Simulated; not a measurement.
# Ni4Br8, PBE: a self-consistent calculation at fixed positions

Program: an electronic-structure code (development build), plane waves with its own PAW datasets. The cell is strained, with displaced atoms. It was generated, and needn't be a real material.

## Input

Lengths are in Å, energies in eV and positions fractional. Keys for the starting density, mixing and convergence are left out.

```yaml
crystal:
  lattice:
    - [5.690901, 3.420995, 0.063254]
    - [-3.498261, 6.329869, 0.017719]
    - [1.941625, 1.182912, 6.082916]
  atoms:
    - { symbol: Ni, position: [0.97246, 0.01385, 0.979869] }
    - { symbol: Ni, position: [0.046285, 0.559418, 0.966479] }
    - { symbol: Ni, position: [0.483333, 0.239986, 0.967723] }
    - { symbol: Ni, position: [0.519234, 0.756728, 0.033428] }
    - { symbol: Br, position: [0.246965, 0.240015, 0.751987] }
    - { symbol: Br, position: [0.247759, 0.719745, 0.763076] }
    - { symbol: Br, position: [0.720099, 0.970255, 0.766857] }
    - { symbol: Br, position: [0.798314, 0.542126, 0.716122] }
    - { symbol: Br, position: [0.28799, 0.985458, 0.201894] }
    - { symbol: Br, position: [0.308289, 0.470363, 0.209985] }
    - { symbol: Br, position: [0.739686, 0.259937, 0.28041] }
    - { symbol: Br, position: [0.759105, 0.766358, 0.219576] }
kpoints:
  mp_grid: { grid: [3, 3, 3], shift: [0.5, 0.5, 0.5] }
magnetization:
  spin_polarized: false
scf:
  occupations: { method: fermi_dirac }
  lower_state_search: "off"
hamiltonian:
  pseudopotentials: { kind: paw }
  xc: pbe
basis:
  ecutwfc: 420
```

## Result

- Free energy: -45624.0501 eV per cell, -3802.0042 eV per atom (its zero depends on the PAW datasets)
- Energy extrapolated to zero smearing: -45623.7000 eV per cell
- Valence electrons: 128
- k-points at the start of the run: 14
- Spin: not polarised

Electrons near each atom are the smooth valence density's integral over a sphere (radii in Å: Ni 1.38, Br 1.40). The spheres may overlap, only waves up to 11 Å⁻¹ are summed, and the values aren't ionic charges.

| Atom | Electrons |
|---|---|
| Ni 1 | 17.19 |
| Ni 2 | 17.84 |
| Ni 3 | 17.42 |
| Ni 4 | 17.69 |
| Br 5 | 6.05 |
| Br 6 | 6.56 |
| Br 7 | 6.10 |
| Br 8 | 5.98 |
| Br 9 | 6.16 |
| Br 10 | 6.09 |
| Br 11 | 5.97 |
| Br 12 | 6.14 |

Long-wave Fourier components of the smooth valence density, as the integral over the cell of the density times exp(-iG·r), in electrons:

| h k l | d, Å | Re | Im |
|---|---|---|---|
| 0 1 0 | 7.227 | 2.52 | 6.63 |
| 1 0 0 | 6.194 | -3.30 | -1.42 |
| 0 0 1 | 6.061 | 68.0 | 5.86 |
| 1 0 1 | 5.409 | 0.91 | 3.89 |
| 1 1 0 | 4.780 | -6.15 | 12.9 |
| 0 1 1 | 4.654 | 7.48 | 4.45 |
| 0 1 -1 | 4.634 | 1.81 | 7.90 |
| 1 -1 0 | 4.630 | 2.18 | 2.41 |
| 1 1 1 | 4.399 | -11.3 | 6.85 |
| 1 -1 1 | 4.265 | 7.90 | 1.57 |
| 1 0 -1 | 3.717 | -3.50 | -12.0 |
| 0 2 0 | 3.614 | -4.63 | -12.2 |
| 1 1 -1 | 3.328 | 5.63 | 14.5 |
| 1 -1 -1 | 3.283 | -1.98 | 5.43 |

This state isn't known to be the ground state. Spin polarisation was switched off, and a magnetic state may lie much lower.
